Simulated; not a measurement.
# SbP, PBE: a self-consistent calculation at fixed positions

Program: an electronic-structure code (development build), plane waves with its own PAW datasets. The cell is a known structure type with other elements put in, at an estimated volume. It was generated, and needn't be a real material.

## Input

Lengths are in Å, energies in eV and positions fractional. Keys for the starting density, mixing and convergence are left out.

```yaml
crystal:
  lattice:
    - [0.0, 2.950217, 2.950217]
    - [2.950217, 0.0, 2.950217]
    - [2.950217, 2.950217, 0.0]
  atoms:
    - { symbol: Sb, position: [0.0, 0.0, 0.0] }
    - { symbol: P, position: [0.25, 0.25, 0.25] }
kpoints:
  mp_grid: { grid: [5, 5, 5], shift: [0.0, 0.0, 0.0] }
magnetization:
  spin_polarized: false
scf:
  occupations: { method: fermi_dirac }
  lower_state_search: "off"
hamiltonian:
  pseudopotentials: { kind: paw }
  xc: pbe
basis:
  ecutwfc: 420
```

## Result

- Free energy: -7238.9898 eV per cell, -3619.4949 eV per atom (its zero depends on the PAW datasets)
- Energy extrapolated to zero smearing: -7238.9676 eV per cell
- Valence electrons: 20
- k-points at the start of the run: 10
- Spin: not polarised

Electrons near each atom are the smooth valence density's integral over a sphere (radii in Å: Sb 1.40, P 1.39). The spheres may overlap, only waves up to 11 Å⁻¹ are summed, and the values aren't ionic charges.

| Atom | Electrons |
|---|---|
| Sb 1 | 13.17 |
| P 2 | 4.59 |

Long-wave Fourier components of the smooth valence density, as its integral over the cell times exp(-iG·r), in electrons:

| h k l | d, Å | Re | Im |
|---|---|---|---|
| 0 0 1 | 3.407 | 9.71 | -2.26 |
| 0 1 0 | 3.407 | 9.71 | -2.26 |
| 1 0 0 | 3.407 | 9.71 | -2.26 |
| 1 1 1 | 3.407 | 9.71 | 2.26 |
| 0 1 1 | 2.950 | 7.03 | 0.00 |
| 1 0 1 | 2.950 | 7.03 | 0.00 |
| 1 1 0 | 2.950 | 7.03 | 0.00 |
| 0 1 -1 | 2.086 | 6.63 | 0.00 |
| 1 0 -1 | 2.086 | 6.63 | 0.00 |
| 1 1 2 | 2.086 | 6.63 | 0.00 |
| 1 -1 0 | 2.086 | 6.63 | 0.00 |
| 1 2 1 | 2.086 | 6.63 | 0.00 |
| 2 1 1 | 2.086 | 6.63 | 0.00 |
| 0 1 2 | 1.779 | 5.02 | 0.01 |

This state isn't known to be the ground state.
